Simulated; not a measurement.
# K4CdS2, PBE: a self-consistent calculation at fixed positions

Program: an electronic-structure code (development build), plane waves with its own PAW datasets. The cell is a known structure type with other elements put in, at an estimated volume. It was generated, and needn't be a real material.

## Input

Lengths are in Å, energies in eV and positions fractional. Keys for the starting density, mixing and convergence are left out.

```yaml
crystal:
  lattice:
    - [5.874533, 0.0, 0.0]
    - [-2.937267, 5.087496, 0.0]
    - [-2.937267, 1.695832, 9.36493]
  atoms:
    - { symbol: K, position: [0.20859, 0.79141, 0.62577] }
    - { symbol: K, position: [0.79141, 0.20859, 0.37423] }
    - { symbol: K, position: [0.39171, 0.60829, 0.17513] }
    - { symbol: K, position: [0.60829, 0.39171, 0.82487] }
    - { symbol: Cd, position: [0.0, 0.0, 0.0] }
    - { symbol: S, position: [0.0892, 0.9108, 0.2676] }
    - { symbol: S, position: [0.9108, 0.0892, 0.7324] }
kpoints:
  mp_grid: { grid: [4, 4, 2], shift: [0.0, 0.0, 0.5] }
magnetization:
  spin_polarized: false
scf:
  occupations: { method: fermi_dirac }
  lower_state_search: "off"
hamiltonian:
  pseudopotentials: { kind: paw }
  xc: pbe
basis:
  ecutwfc: 420
```

## Result

- Free energy: -16214.1069 eV per cell, -2316.3010 eV per atom (its zero depends on the PAW datasets)
- Energy extrapolated to zero smearing: -16214.0538 eV per cell
- Valence electrons: 68
- k-points at the start of the run: 10
- Spin: not polarised

Electrons near each atom are the smooth valence density's integral over a sphere (radii in Å: K 1.40, Cd 1.40, S 1.32). The spheres may overlap, only waves up to 11 Å⁻¹ are summed, and the values aren't ionic charges.

| Atom | Electrons |
|---|---|
| K 1 | 7.81 |
| K 2 | 7.81 |
| K 3 | 7.81 |
| K 4 | 7.81 |
| Cd 5 | 18.71 |
| S 6 | 5.21 |
| S 7 | 5.21 |

Long-wave Fourier components of the smooth valence density, as its integral over the cell times exp(-iG·r), in electrons:

| h k l | d, Å | Re | Im |
|---|---|---|---|
| 0 0 1 | 9.365 | 13.8 | 0.00 |
| 0 1 0 | 5.006 | 17.9 | 0.00 |
| 1 -1 -1 | 5.006 | 17.8 | 0.00 |
| 1 0 0 | 5.006 | 17.9 | 0.00 |
| 0 1 1 | 4.783 | 11.7 | 0.00 |
| 1 0 -1 | 4.783 | 11.7 | 0.00 |
| 1 -1 0 | 4.783 | 11.7 | 0.00 |
| 0 0 2 | 4.683 | -0.17 | 0.00 |
| 0 1 -1 | 4.120 | 5.58 | 0.00 |
| 1 -1 -2 | 4.120 | 5.58 | 0.00 |
| 1 0 1 | 4.120 | 5.58 | 0.00 |
| 0 1 2 | 3.771 | 31.3 | 0.00 |
| 1 0 -2 | 3.771 | 31.3 | 0.00 |
| 1 -1 1 | 3.771 | 31.3 | 0.00 |

This state isn't known to be the ground state.
